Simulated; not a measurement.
# RhS4Mo2, revPBE: a self-consistent calculation at fixed positions

Program: an electronic-structure code (development build), plane waves with its own PAW datasets. The cell is a known structure type with other elements put in, at an estimated volume. It was generated, and needn't be a real material.

## Input

Lengths are in Å, energies in eV and positions fractional. Keys for the starting density, mixing and convergence are left out.

```yaml
crystal:
  lattice:
    - [0.0, 3.30712377, 0.0]
    - [3.72864287, -1.65356138, 5.20957268]
    - [2.87702579, 0.0, -5.20957268]
  atoms:
    - { symbol: Rh, position: [0.0, 0.0, 0.0], spin: 1, spin_axis: [-0.18249, -0.22097, 0.95806] }
    - { symbol: S, position: [0.3622, 0.7244, 0.0228] }
    - { symbol: S, position: [0.6378, 0.2756, 0.9772] }
    - { symbol: S, position: [0.1045, 0.209, 0.4411] }
    - { symbol: S, position: [0.8955, 0.791, 0.5589] }
    - { symbol: Mo, position: [0.2569, 0.5138, 0.3095], spin: 2, spin_axis: [-0.42942, 0.66231, -0.61396] }
    - { symbol: Mo, position: [0.7431, 0.4862, 0.6905], spin: 2, spin_axis: [-0.08643, -0.83269, -0.54695] }
kpoints:
  mp_grid: { grid: [6, 3, 4], shift: [0.0, 0.0, 0.5] }
magnetization:
  noncollinear: true
  spin_orbit: false
scf:
  occupations: { method: cold, width: 0.1382 }
hamiltonian:
  pseudopotentials: { kind: paw }
  xc: revpbe
basis:
  ecutwfc: 420
```

## Result

- Free energy: -19952.5418 eV per cell, -2850.3631 eV per atom (its zero depends on the PAW datasets)
- Energy extrapolated to zero smearing: -19952.5443 eV per cell
- Valence electrons: 69
- k-points at the start of the run: 72
- Spin: spinor wavefunctions, with every site's spin moment under 0.01 μB

Electrons near each atom are the smooth valence density's integral over a sphere (radii in Å: Rh 1.40, S 1.32, Mo 1.40). The spheres may overlap, only waves up to 11 Å⁻¹ are summed, and the values aren't ionic charges.

| Atom | Electrons |
|---|---|
| Rh 1 | 16.44 |
| S 2 | 5.50 |
| S 3 | 5.50 |
| S 4 | 5.61 |
| S 5 | 5.61 |
| Mo 6 | 12.82 |
| Mo 7 | 12.82 |

Long-wave Fourier components of the smooth valence density, as its integral over the cell times exp(-iG·r), in electrons:

| h k l | d, Å | Re | Im |
|---|---|---|---|
| 0 1 0 | 5.782 | -7.53 | 0.00 |
| 0 0 1 | 5.372 | 6.66 | 0.00 |
| 0 1 -1 | 5.210 | 19.1 | 0.00 |
| 0 1 1 | 3.292 | 15.4 | 0.00 |
| 0 2 -1 | 3.181 | 8.44 | 0.00 |
| 1 0 0 | 3.180 | 11.3 | 0.00 |
| 1 -1 0 | 3.180 | 11.3 | 0.00 |
| 0 1 -2 | 2.974 | 18.0 | 0.00 |
| 0 2 0 | 2.891 | 16.1 | 0.00 |
| 1 0 -1 | 2.890 | 19.3 | 0.00 |
| 1 -1 1 | 2.890 | 19.2 | 0.00 |
| 0 0 2 | 2.686 | 6.96 | 0.00 |
| 0 2 -2 | 2.605 | -8.43 | 0.00 |
| 1 0 1 | 2.604 | -9.21 | 0.00 |

This state isn't known to be the ground state.
